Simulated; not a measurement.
# Na4Ge4Al4, PBE: a self-consistent calculation at fixed positions

Program: an electronic-structure code (development build), plane waves with its own PAW datasets. The cell is a slab in vacuum. It was generated, and needn't be a real material.

## Input

Lengths are in Å, energies in eV and positions fractional. Keys for the starting density, mixing and convergence are left out.

```yaml
crystal:
  lattice:
    - [8.763402, 0.0, 0.0]
    - [0.035452, 4.204734, 0.0]
    - [0.0, 0.0, 18.380815]
  atoms:
    - { symbol: Na, position: [0.597421, 0.297374, 0.177668] }
    - { symbol: Na, position: [0.776525, 0.337976, 0.369011] }
    - { symbol: Na, position: [0.664357, 0.748229, 0.031021] }
    - { symbol: Na, position: [0.859787, 0.797431, 0.216218] }
    - { symbol: Ge, position: [0.875379, 0.224487, 0.098191] }
    - { symbol: Ge, position: [0.117991, 0.317599, 0.278] }
    - { symbol: Ge, position: [0.309576, 0.755884, 0.110552] }
    - { symbol: Ge, position: [0.526271, 0.830842, 0.29375] }
    - { symbol: Al, position: [0.143414, 0.314138, 0.149407] }
    - { symbol: Al, position: [0.392981, 0.330358, 0.324864] }
    - { symbol: Al, position: [0.04645, 0.712056, 0.045852] }
    - { symbol: Al, position: [0.250312, 0.742241, 0.250463] }
kpoints:
  mp_grid: { grid: [2, 4, 1], shift: [0.0, 0.0, 0.0] }
magnetization:
  spin_polarized: false
scf:
  occupations: { method: fermi_dirac }
  lower_state_search: "off"
hamiltonian:
  pseudopotentials: { kind: paw }
  xc: pbe
basis:
  ecutwfc: 420
```

## Result

- Free energy: -25273.5492 eV per cell, -2106.1291 eV per atom (its zero depends on the PAW datasets)
- Energy extrapolated to zero smearing: -25273.4985 eV per cell
- Valence electrons: 104
- k-points at the start of the run: 6
- Spin: not polarised

Electrons near each atom are the smooth valence density's integral over a sphere (radii in Å: Na 1.40, Ge 1.40, Al 1.40). The spheres may overlap, only waves up to 11 Å⁻¹ are summed, and the values aren't ionic charges.

| Atom | Electrons |
|---|---|
| Na 1 | 8.29 |
| Na 2 | 8.14 |
| Na 3 | 8.20 |
| Na 4 | 8.29 |
| Ge 5 | 12.91 |
| Ge 6 | 13.24 |
| Ge 7 | 12.92 |
| Ge 8 | 13.03 |
| Al 9 | 2.25 |
| Al 10 | 2.16 |
| Al 11 | 1.88 |
| Al 12 | 2.40 |

Long-wave Fourier components of the smooth valence density, as its integral over the cell times exp(-iG·r), in electrons:

| h k l | d, Å | Re | Im |
|---|---|---|---|
| 0 0 1 | 18.381 | 27.4 | -77.4 |
| 0 0 2 | 9.190 | -25.7 | -21.0 |
| 1 0 0 | 8.763 | -1.21 | 10.4 |
| 1 0 1 | 7.910 | 6.34 | 4.29 |
| 1 0 -1 | 7.910 | -0.93 | 1.80 |
| 1 0 2 | 6.342 | 0.67 | 2.24 |
| 1 0 -2 | 6.342 | 2.73 | 11.8 |
| 0 0 3 | 6.127 | 7.83 | -4.88 |
| 1 0 3 | 5.021 | 3.22 | 1.69 |
| 1 0 -3 | 5.021 | -12.5 | 6.36 |
| 0 0 4 | 4.595 | -4.45 | -25.2 |
| 2 0 0 | 4.381 | -6.09 | -0.40 |
| 2 0 1 | 4.262 | -8.96 | 6.81 |
| 2 0 -1 | 4.262 | -4.79 | 7.34 |

This state isn't known to be the ground state.
